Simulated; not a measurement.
# Sc3Ag3Sn3, PBEsol: a self-consistent calculation at fixed positions

Program: an electronic-structure code (development build), plane waves with its own PAW datasets. The cell is strained, with displaced atoms. It was generated, and needn't be a real material.

## Input

Lengths are in Å, energies in eV and positions fractional. Keys for the starting density, mixing and convergence are left out.

```yaml
crystal:
  lattice:
    - [3.567148, 6.155696, 0.087642]
    - [-3.470214, 6.099731, 0.050796]
    - [0.022575, 0.04897, 4.48926]
  atoms:
    - { symbol: Sc, position: [0.547138, 0.427799, 0.51375] }
    - { symbol: Sc, position: [0.461707, 0.979255, 0.46436] }
    - { symbol: Sc, position: [0.990935, 0.575365, 0.552971] }
    - { symbol: Ag, position: [0.225783, 0.760302, 0.915719] }
    - { symbol: Ag, position: [0.73426, 0.968926, 0.002519] }
    - { symbol: Ag, position: [0.03083, 0.26443, 0.988376] }
    - { symbol: Sn, position: [0.660135, 0.659368, 0.019891] }
    - { symbol: Sn, position: [0.318912, 0.366077, 0.009696] }
    - { symbol: Sn, position: [0.966886, 0.009134, 0.48264] }
kpoints:
  mp_grid: { grid: [3, 3, 4], shift: [0.0, 0.5, 0.0] }
magnetization:
  spin_polarized: false
scf:
  occupations: { method: gaussian, width: 0.1449 }
  lower_state_search: "off"
hamiltonian:
  pseudopotentials: { kind: paw }
  xc: pbesol
basis:
  ecutwfc: 420
```

## Result

- Free energy: -46753.3896 eV per cell, -5194.8211 eV per atom (its zero depends on the PAW datasets)
- Energy extrapolated to zero smearing: -46753.3774 eV per cell
- Valence electrons: 132
- k-points at the start of the run: 19
- Spin: not polarised

Electrons near each atom are the smooth valence density's integral over a sphere (radii in Å: Sc 1.40, Ag 1.40, Sn 1.40). The spheres may overlap, only waves up to 11 Å⁻¹ are summed, and the values aren't ionic charges.

| Atom | Electrons |
|---|---|
| Sc 1 | 9.46 |
| Sc 2 | 9.42 |
| Sc 3 | 9.48 |
| Ag 4 | 18.23 |
| Ag 5 | 18.26 |
| Ag 6 | 18.21 |
| Sn 7 | 12.56 |
| Sn 8 | 12.60 |
| Sn 9 | 12.35 |

Long-wave Fourier components of the smooth valence density, as the integral over the cell of the density times exp(-iG·r), in electrons:

| h k l | d, Å | Re | Im |
|---|---|---|---|
| 1 0 0 | 6.144 | 9.24 | -0.41 |
| 1 1 0 | 6.126 | 1.26 | 5.25 |
| 0 1 0 | 6.061 | 6.31 | 5.19 |
| 0 0 1 | 4.488 | 31.4 | 7.24 |
| 1 1 1 | 3.659 | -8.77 | 5.04 |
| 1 0 1 | 3.659 | 10.6 | 1.26 |
| 0 1 1 | 3.611 | -7.85 | -2.81 |
| 0 1 -1 | 3.603 | 4.48 | 5.58 |
| 1 0 -1 | 3.590 | -4.41 | -9.45 |
| 1 1 -1 | 3.583 | -5.74 | -8.09 |
| 2 1 0 | 3.557 | 3.40 | -19.7 |
| 1 -1 0 | 3.518 | 8.24 | 20.7 |
| 1 2 0 | 3.508 | -0.23 | 17.6 |
| 2 0 0 | 3.072 | 3.01 | -8.96 |

This state isn't known to be the ground state.
